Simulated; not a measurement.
# Ag2Al2S4, r2SCAN: a self-consistent calculation at fixed positions

Program: an electronic-structure code (development build), plane waves with its own PAW datasets. The cell is strained, with displaced atoms. It was generated, and needn't be a real material.

## Input

Lengths are in Å, energies in eV and positions fractional. Keys for the starting density, mixing and convergence are left out.

```yaml
crystal:
  lattice:
    - [-0.059753, 5.888026, -0.050053]
    - [5.498882, -0.059753, 0.22516]
    - [2.516743, 2.959223, -5.088273]
  atoms:
    - { symbol: Ag, position: [0.000501, 0.997912, 0.028782] }
    - { symbol: Ag, position: [0.726672, 0.245485, 0.539546] }
    - { symbol: Al, position: [0.497056, 0.486121, 0.037782] }
    - { symbol: Al, position: [0.299457, 0.774136, 0.461514] }
    - { symbol: S, position: [0.396696, 0.447546, 0.724365] }
    - { symbol: S, position: [0.514869, 0.119601, 0.290025] }
    - { symbol: S, position: [0.851736, 0.79657, 0.793618] }
    - { symbol: S, position: [0.192728, 0.637315, 0.219771] }
kpoints:
  mp_grid: { grid: [4, 4, 4], shift: [0.0, 0.5, 0.0] }
magnetization:
  spin_polarized: false
scf:
  occupations: { method: gaussian, width: 0.1252 }
  lower_state_search: "off"
hamiltonian:
  pseudopotentials: { kind: paw }
  xc: r2scan
basis:
  ecutwfc: 500
```

## Result

- Free energy: -19916.6825 eV per cell, -2489.5853 eV per atom (its zero depends on the PAW datasets)
- Energy extrapolated to zero smearing: -19916.6825 eV per cell
- Valence electrons: 68
- k-points at the start of the run: 32
- Spin: not polarised

Electrons near each atom are the smooth valence density's integral over a sphere (radii in Å: Ag 1.40, Al 1.40, S 1.32). The spheres may overlap, only waves up to 11 Å⁻¹ are summed, and the values aren't ionic charges.

| Atom | Electrons |
|---|---|
| Ag 1 | 17.96 |
| Ag 2 | 18.05 |
| Al 3 | 2.93 |
| Al 4 | 2.85 |
| S 5 | 5.54 |
| S 6 | 5.76 |
| S 7 | 5.46 |
| S 8 | 5.64 |

Long-wave Fourier components of the smooth valence density, as the integral over the cell of the density times exp(-iG·r), in electrons:

| h k l | d, Å | Re | Im |
|---|---|---|---|
| 0 0 1 | 5.163 | 0.49 | 0.41 |
| 1 0 1 | 5.149 | 11.0 | -14.9 |
| 1 0 0 | 5.079 | 7.96 | 11.5 |
| 0 1 0 | 5.012 | 12.7 | -11.3 |
| 0 1 1 | 4.691 | 15.3 | 11.2 |
| 1 -1 0 | 4.054 | 0.72 | -3.03 |
| 1 1 1 | 3.974 | -0.12 | -0.55 |
| 1 -1 1 | 3.302 | 27.4 | 6.78 |
| 1 1 0 | 3.223 | 26.6 | 11.9 |
| 1 -1 -1 | 3.085 | 26.7 | -2.99 |
| 1 1 2 | 3.080 | 25.1 | -19.7 |
| 0 1 -1 | 3.026 | 9.64 | 18.0 |
| 1 0 2 | 2.992 | 15.4 | 8.89 |
| 1 0 -1 | 2.951 | 21.3 | -9.94 |

This state isn't known to be the ground state.
